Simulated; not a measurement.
# Cu2Ba2Te6Y2, a composed functional +U: a self-consistent calculation at fixed positions

Program: an electronic-structure code (development build), plane waves with its own PAW datasets. The cell is strained, with displaced atoms. It was generated, and needn't be a real material.

## Input

Lengths are in Å, energies in eV and positions fractional. Keys for the starting density, mixing and convergence are left out.

```yaml
crystal:
  lattice:
    - [4.510593, -0.01144, -0.070253]
    - [2.274411, -7.61859, -0.077839]
    - [0.180173, -0.065564, -11.581553]
  atoms:
    - { symbol: Cu, position: [0.459392, 0.036525, 0.782903] }
    - { symbol: Cu, position: [0.550797, 0.92367, 0.255401] }
    - { symbol: Ba, position: [0.812694, 0.532559, 0.746526] }
    - { symbol: Ba, position: [0.221715, 0.492494, 0.295569] }
    - { symbol: Te, position: [0.278996, 0.311394, 0.958753] }
    - { symbol: Te, position: [0.735447, 0.706383, 0.455732] }
    - { symbol: Te, position: [0.718992, 0.714052, 0.073964] }
    - { symbol: Te, position: [0.33232, 0.24192, 0.549838] }
    - { symbol: "Y", position: [0.967609, 0.023198, 0.013362] }
    - { symbol: "Y", position: [0.964901, 0.052485, 0.485336] }
    - { symbol: Te, position: [0.968697, 0.9003, 0.75062] }
    - { symbol: Te, position: [0.982445, 0.151156, 0.253376] }
kpoints:
  mp_grid: { grid: [4, 3, 2], shift: [0.5, 0.0, 0.0] }
magnetization:
  spin_polarized: false
scf:
  occupations: { method: fermi_dirac }
  lower_state_search: "off"
hamiltonian:
  pseudopotentials: { kind: paw }
  xc: { exchange: { rpbe: 0.15, rpw86: 0.85 }, correlation: vwn5 }
  hubbard:
    projectors: all-electron-ortho-atomic
    sites: [{ species: Cu, l: d, u: 2.67, j: 0.87 }]
basis:
  ecutwfc: 420
```

## Result

- Free energy: -75867.4990 eV per cell, -6322.2916 eV per atom (its zero depends on the PAW datasets)
- Energy extrapolated to zero smearing: -75867.4988 eV per cell
- Valence electrons: 176
- k-points at the start of the run: 12
- Spin: not polarised

Electrons near each atom are the smooth valence density's integral over a sphere (radii in Å: Cu 1.40, Ba 1.40, Te 1.40, Y 1.40). The spheres may overlap, only waves up to 11 Å⁻¹ are summed, and the values aren't ionic charges.

| Atom | Electrons |
|---|---|
| Cu 1 | 18.57 |
| Cu 2 | 18.34 |
| Ba 3 | 7.34 |
| Ba 4 | 7.42 |
| Te 5 | 14.21 |
| Te 6 | 14.27 |
| Te 7 | 14.22 |
| Te 8 | 14.41 |
| Y 9 | 8.74 |
| Y 10 | 8.97 |
| Te 11 | 14.39 |
| Te 12 | 14.38 |

Eigenvalues of the Hubbard occupation matrices (for one spin):

- Cu 1 3d: 0.98 0.99 0.99 0.99 1.00
- Cu 2 3d: 0.98 0.99 0.99 0.99 0.99

Long-wave Fourier components of the smooth valence density, as its integral over the cell times exp(-iG·r), in electrons:

| h k l | d, Å | Re | Im |
|---|---|---|---|
| 0 0 1 | 11.577 | -0.63 | -4.30 |
| 0 1 0 | 7.612 | 44.3 | -1.98 |
| 0 1 1 | 6.393 | 8.39 | 4.92 |
| 0 1 -1 | 6.328 | -7.28 | -3.35 |
| 0 0 2 | 5.788 | -14.1 | 7.66 |
| 0 1 2 | 4.633 | -26.7 | -5.78 |
| 0 1 -2 | 4.583 | -34.2 | -11.3 |
| 1 1 0 | 4.329 | -50.4 | 0.05 |
| 1 0 0 | 4.318 | -2.10 | 8.93 |
| 1 1 1 | 4.099 | -18.1 | 0.13 |
| 1 0 1 | 4.081 | 12.4 | -3.41 |
| 1 1 -1 | 4.011 | 15.8 | 1.58 |
| 1 0 -1 | 4.011 | -13.9 | -0.98 |
| 0 0 3 | 3.859 | -7.37 | -4.73 |

This state isn't known to be the ground state.
